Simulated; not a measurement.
# Cr2N2, PBE +U: a self-consistent calculation at fixed positions

Program: an electronic-structure code (development build), plane waves with its own PAW datasets. The cell is a known structure type with other elements put in, at an estimated volume. It was generated, and needn't be a real material.

## Input

Lengths are in Å, energies in eV and positions fractional. Keys for the starting density, mixing and convergence are left out.

```yaml
crystal:
  lattice:
    - [4.15046589, 2.07523295, 2.07523295]
    - [2.07523295, 4.15046589, 2.07523295]
    - [2.07523295, 2.07523295, 4.15046589]
  atoms:
    - { symbol: Cr, position: [0.0, 0.0, 0.0], spin: 3.0 }
    - { symbol: Cr, position: [0.5, 0.5, 0.5], spin: -3.0 }
    - { symbol: "N", position: [0.25, 0.25, 0.25] }
    - { symbol: "N", position: [0.75, 0.75, 0.75] }
kpoints:
  mp_grid: { grid: [7, 7, 7], shift: [0.0, 0.0, 0.0] }
magnetization:
  spin_polarized: true
scf:
  occupations: { method: fermi_dirac }
hamiltonian:
  pseudopotentials: { kind: paw }
  xc: pbe
  hubbard:
    projectors: all-electron-ortho-atomic
    sites: [{ species: Cr, l: d, u_eff: 5.9 }]
basis:
  ecutwfc: 420
```

## Result

- Free energy: -7517.9043 eV per cell, -1879.4761 eV per atom (its zero depends on the PAW datasets)
- Energy extrapolated to zero smearing: -7517.9042 eV per cell
- Valence electrons: 38
- k-points at the start of the run: 44
- Spin: collinear
- Total spin moment of the cell: about 0.0 μB

Electrons near each atom are the smooth valence density's integral over a sphere (radii in Å: Cr 1.40, N 1.02). The spheres may overlap, only waves up to 11 Å⁻¹ are summed, and the values aren't ionic charges. The spin moments are the program's own, from other spheres that don't overlap.

| Atom | Electrons | Spin moment, μB |
|---|---|---|
| Cr 1 | 13.98 | 2.61 |
| Cr 2 | 13.98 | -2.61 |
| N 3 | 5.10 | 0.00 |
| N 4 | 5.10 | 0.00 |

Long-wave Fourier components of the smooth valence density, as its integral over the cell times exp(-iG·r), in electrons:

| h k l | d, Å | Re | Im |
|---|---|---|---|
| 2 2 2 | 2.396 | 10.2 | 0.00 |
| 1 0 1 | 2.396 | 10.2 | 0.00 |
| 1 1 0 | 2.396 | 10.2 | 0.00 |
| 0 1 1 | 2.396 | 10.2 | 0.00 |
| 1 1 2 | 2.075 | 18.2 | 0.00 |
| 1 2 1 | 2.075 | 18.2 | 0.00 |
| 2 1 1 | 2.075 | 18.2 | 0.00 |
| 3 2 3 | 1.467 | 10.6 | 0.00 |
| 3 3 2 | 1.467 | 10.6 | 0.00 |
| 2 3 3 | 1.467 | 10.6 | 0.00 |
| 0 1 -1 | 1.467 | 10.6 | 0.00 |
| 1 0 -1 | 1.467 | 10.6 | 0.00 |
| 1 -1 0 | 1.467 | 10.6 | 0.00 |
| 3 3 4 | 1.251 | 5.21 | 0.00 |

This state isn't known to be the ground state.
